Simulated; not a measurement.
# ScNi3B, a composed functional: a self-consistent calculation at fixed positions

Program: an electronic-structure code (development build), plane waves with its own PAW datasets. The cell is a known structure type with other elements put in, then strained and with its atoms displaced. It was generated, and needn't be a real material.

## Input

Lengths are in Å, energies in eV and positions fractional. Keys for the starting density, mixing and convergence are left out.

```yaml
crystal:
  lattice:
    - [3.937662, -0.011079, 0.035303]
    - [-0.011079, 4.014725, -0.01116]
    - [0.035303, -0.01116, 4.075368]
  atoms:
    - { symbol: Sc, position: [0.999718, 0.006707, 0.996623] }
    - { symbol: Ni, position: [0.986089, 0.475057, 0.47573], spin: 2.0 }
    - { symbol: Ni, position: [0.491374, 0.006382, 0.491988], spin: 2.0 }
    - { symbol: Ni, position: [0.52091, 0.502377, 0.002047], spin: 2.0 }
    - { symbol: B, position: [0.503923, 0.462531, 0.531876] }
kpoints:
  mp_grid: { grid: [3, 3, 3], shift: [0, 0, 0] }
magnetization:
  spin_polarized: true
scf:
  occupations: { method: fermi_dirac }
hamiltonian:
  pseudopotentials: { kind: paw }
  xc: { exchange: pbe, correlation: pbe, exx: { coeff: 0.07 } }
basis:
  ecutwfc: 420
```

## Result

The hybrid ran on the mesh above. Its free energy and density were then corrected to a 5×5×5 mesh, by adding the change that a PBE run showed between the two meshes.

- Free energy: -19811.0173 eV per cell, -3962.2035 eV per atom (its zero depends on the PAW datasets)
- Valence electrons: 68
- k-points at the start of the run: 14
- Spin: collinear, with every site's spin moment under 0.01 μB

Electrons near each atom are the smooth valence density's integral over a sphere (radii in Å: Sc 1.40, Ni 1.38, B 1.15). The spheres may overlap, only waves up to 11 Å⁻¹ are summed, and the values aren't ionic charges.

| Atom | Electrons |
|---|---|
| Sc 1 | 9.40 |
| Ni 2 | 17.87 |
| Ni 3 | 17.85 |
| Ni 4 | 17.80 |
| B 5 | 3.29 |

Long-wave Fourier components of the smooth valence density, as its integral over the cell times exp(-iG·r), in electrons:

| h k l | d, Å | Re | Im |
|---|---|---|---|
| 0 0 1 | 4.075 | -9.29 | -2.74 |
| 0 1 0 | 4.015 | -9.27 | -3.58 |
| 1 0 0 | 3.937 | -9.35 | 2.57 |
| 0 1 -1 | 2.868 | -6.16 | 1.52 |
| 1 0 1 | 2.857 | -5.66 | -0.04 |
| 0 1 1 | 2.852 | -6.72 | 4.21 |
| 1 -1 0 | 2.819 | -6.13 | -1.97 |
| 1 0 -1 | 2.807 | -5.99 | 2.61 |
| 1 1 0 | 2.803 | -5.87 | -5.27 |
| 1 -1 1 | 2.336 | 39.2 | 1.90 |
| 1 1 1 | 2.319 | 38.0 | 3.32 |
| 1 -1 -1 | 2.301 | 38.6 | -3.07 |
| 1 1 -1 | 2.300 | 38.8 | -1.55 |
| 0 0 2 | 2.037 | 35.9 | 3.95 |

This state isn't known to be the ground state.
